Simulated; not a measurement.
# BaYb2NiO5, PBE +U: a self-consistent calculation at fixed positions

Program: an electronic-structure code (development build), plane waves with its own PAW datasets. The cell is strained, with displaced atoms. It was generated, and needn't be a real material.

## Input

Lengths are in Å, energies in eV and positions fractional. Keys for the starting density, mixing and convergence are left out.

```yaml
crystal:
  lattice:
    - [-0.08958, 5.563644, -0.182599]
    - [3.841586, -0.058784, 0.002435]
    - [1.872414, 2.929056, -5.834987]
  atoms:
    - { symbol: Ba, position: [0.553569, 0.466107, 0.005505] }
    - { symbol: Yb, position: [0.222834, 0.697379, 0.546264], spin: 1.0 }
    - { symbol: Yb, position: [0.748265, 0.387672, 0.407269], spin: -1.0 }
    - { symbol: Ni, position: [0.998271, 0.972457, 0.99398], spin: 2.0 }
    - { symbol: O, position: [0.330709, 0.141486, 0.729292] }
    - { symbol: O, position: [0.913626, 0.170077, 0.658251] }
    - { symbol: O, position: [0.667929, 0.86312, 0.273057] }
    - { symbol: O, position: [0.097618, 0.862976, 0.298882] }
    - { symbol: O, position: [0.014881, 0.54304, 0.001416] }
kpoints:
  mp_grid: { grid: [4, 5, 3], shift: [0.5, 0.5, 0.0] }
magnetization:
  spin_polarized: true
scf:
  occupations: { method: fermi_dirac, width: 0.0284 }
hamiltonian:
  pseudopotentials: { kind: paw }
  xc: pbe
  hubbard:
    projectors: all-electron-ortho-atomic
    sites:
      - { species: Ni, l: d, u: 4.96, j: 0.73 }
      - { species: Yb, l: f, u: 6.63, j: 0.92 }
basis:
  ecutwfc: 420
```

## Result

- Free energy: -42219.1697 eV per cell, -4691.0189 eV per atom (its zero depends on the PAW datasets)
- Energy extrapolated to zero smearing: -42219.1614 eV per cell
- Valence electrons: 106
- k-points at the start of the run: 30
- Spin: collinear
- Total spin moment of the cell: about 1.7 μB

Electrons near each atom are the smooth valence density's integral over a sphere (radii in Å: Ba 1.40, Yb 1.40, Ni 1.38, O 0.95). The spheres may overlap, only waves up to 11 Å⁻¹ are summed, and the values aren't ionic charges. The spin moments are the program's own, from other spheres that don't overlap.

| Atom | Electrons | Spin moment, μB |
|---|---|---|
| Ba 1 | 7.44 | 0.00 |
| Yb 2 | 22.19 | 0.82 |
| Yb 3 | 22.33 | -0.85 |
| Ni 4 | 18.90 | 1.32 |
| O 5 | 5.70 | 0.02 |
| O 6 | 5.62 | 0.05 |
| O 7 | 5.83 | 0.01 |
| O 8 | 5.68 | 0.07 |
| O 9 | 5.85 | 0.02 |

Long-wave Fourier components of the smooth valence density, as its integral over the cell times exp(-iG·r), in electrons:

| h k l | d, Å | Re | Im |
|---|---|---|---|
| 0 0 1 | 5.736 | -14.9 | -5.82 |
| 1 0 1 | 5.128 | 30.1 | 4.93 |
| 1 0 0 | 4.878 | 22.5 | 1.64 |
| 0 1 1 | 3.642 | 22.4 | 2.92 |
| 0 1 0 | 3.641 | -2.52 | 7.51 |
| 1 0 2 | 3.247 | -6.38 | -7.07 |
| 1 -1 0 | 3.206 | -11.8 | -15.3 |
| 1 1 1 | 3.113 | -17.5 | 5.04 |
| 1 0 -1 | 3.060 | -7.67 | 0.99 |
| 0 0 2 | 2.868 | 26.3 | 5.16 |
| 1 -1 1 | 2.843 | 27.1 | 3.20 |
| 1 1 2 | 2.778 | 42.0 | 6.77 |
| 2 0 1 | 2.777 | 32.3 | 7.18 |
| 1 -1 -1 | 2.756 | 40.5 | 1.00 |

A later search on this cell and these settings reached a lower state, so the state above isn't the ground state.
